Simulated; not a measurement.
# Ni2Dy2C4, a composed functional: a self-consistent calculation at fixed positions

Program: an electronic-structure code (development build), plane waves with its own PAW datasets. The cell is disordered. It was generated, and needn't be a real material.

## Input

Lengths are in Å, energies in eV and positions fractional. Keys for the starting density, mixing and convergence are left out.

```yaml
crystal:
  lattice:
    - [4.934181, -0.226418, 0.278321]
    - [-0.186531, 4.977472, -0.727802]
    - [0.285321, -0.392031, 4.509274]
  atoms:
    - { symbol: Ni, position: [0.959511, 0.388681, 0.959817] }
    - { symbol: Ni, position: [0.893072, 0.923848, 0.166975] }
    - { symbol: Dy, position: [0.378988, 0.983131, 0.820642] }
    - { symbol: Dy, position: [0.447614, 0.561577, 0.214639] }
    - { symbol: C, position: [0.561795, 0.144535, 0.357081] }
    - { symbol: C, position: [0.858674, 0.700085, 0.68203] }
    - { symbol: C, position: [0.653271, 0.391165, 0.684207] }
    - { symbol: C, position: [0.947557, 0.384925, 0.416802] }
kpoints:
  mp_grid: { grid: [4, 4, 4], shift: [0.0, 0.5, 0.0] }
magnetization:
  spin_polarized: false
scf:
  occupations: { method: fermi_dirac }
  lower_state_search: "off"
hamiltonian:
  pseudopotentials: { kind: paw }
  xc: { exchange: rpbe, correlation: pbe }
basis:
  ecutwfc: 420
```

## Result

- Free energy: -33917.8672 eV per cell, -4239.7334 eV per atom (its zero depends on the PAW datasets)
- Energy extrapolated to zero smearing: -33917.1632 eV per cell
- Valence electrons: 92
- k-points at the start of the run: 32
- Spin: not polarised

Electrons near each atom are the smooth valence density's integral over a sphere (radii in Å: Ni 1.38, Dy 1.40, C 1.06). The spheres may overlap, only waves up to 11 Å⁻¹ are summed, and the values aren't ionic charges.

| Atom | Electrons |
|---|---|
| Ni 1 | 17.75 |
| Ni 2 | 17.62 |
| Dy 3 | 18.04 |
| Dy 4 | 18.11 |
| C 5 | 3.63 |
| C 6 | 3.53 |
| C 7 | 3.81 |
| C 8 | 3.58 |

Long-wave Fourier components of the smooth valence density, as its integral over the cell times exp(-iG·r), in electrons:

| h k l | d, Å | Re | Im |
|---|---|---|---|
| 1 0 0 | 4.900 | 0.92 | 4.89 |
| 0 1 0 | 4.887 | -0.78 | 1.22 |
| 0 0 1 | 4.388 | 26.1 | -9.20 |
| 0 1 -1 | 3.701 | -8.19 | -10.2 |
| 1 -1 0 | 3.577 | -2.84 | 4.54 |
| 1 0 1 | 3.454 | 19.8 | -1.82 |
| 1 1 0 | 3.354 | 0.30 | -9.05 |
| 1 -1 1 | 3.170 | 15.0 | -23.0 |
| 1 0 -1 | 3.110 | 2.82 | 2.06 |
| 0 1 1 | 2.954 | 8.35 | 5.53 |
| 1 1 -1 | 2.776 | -24.9 | 15.7 |
| 1 1 1 | 2.566 | 16.1 | -30.4 |
| 1 -1 -1 | 2.495 | -21.0 | 32.4 |
| 2 0 0 | 2.450 | 24.2 | 34.8 |

This state isn't known to be the ground state.
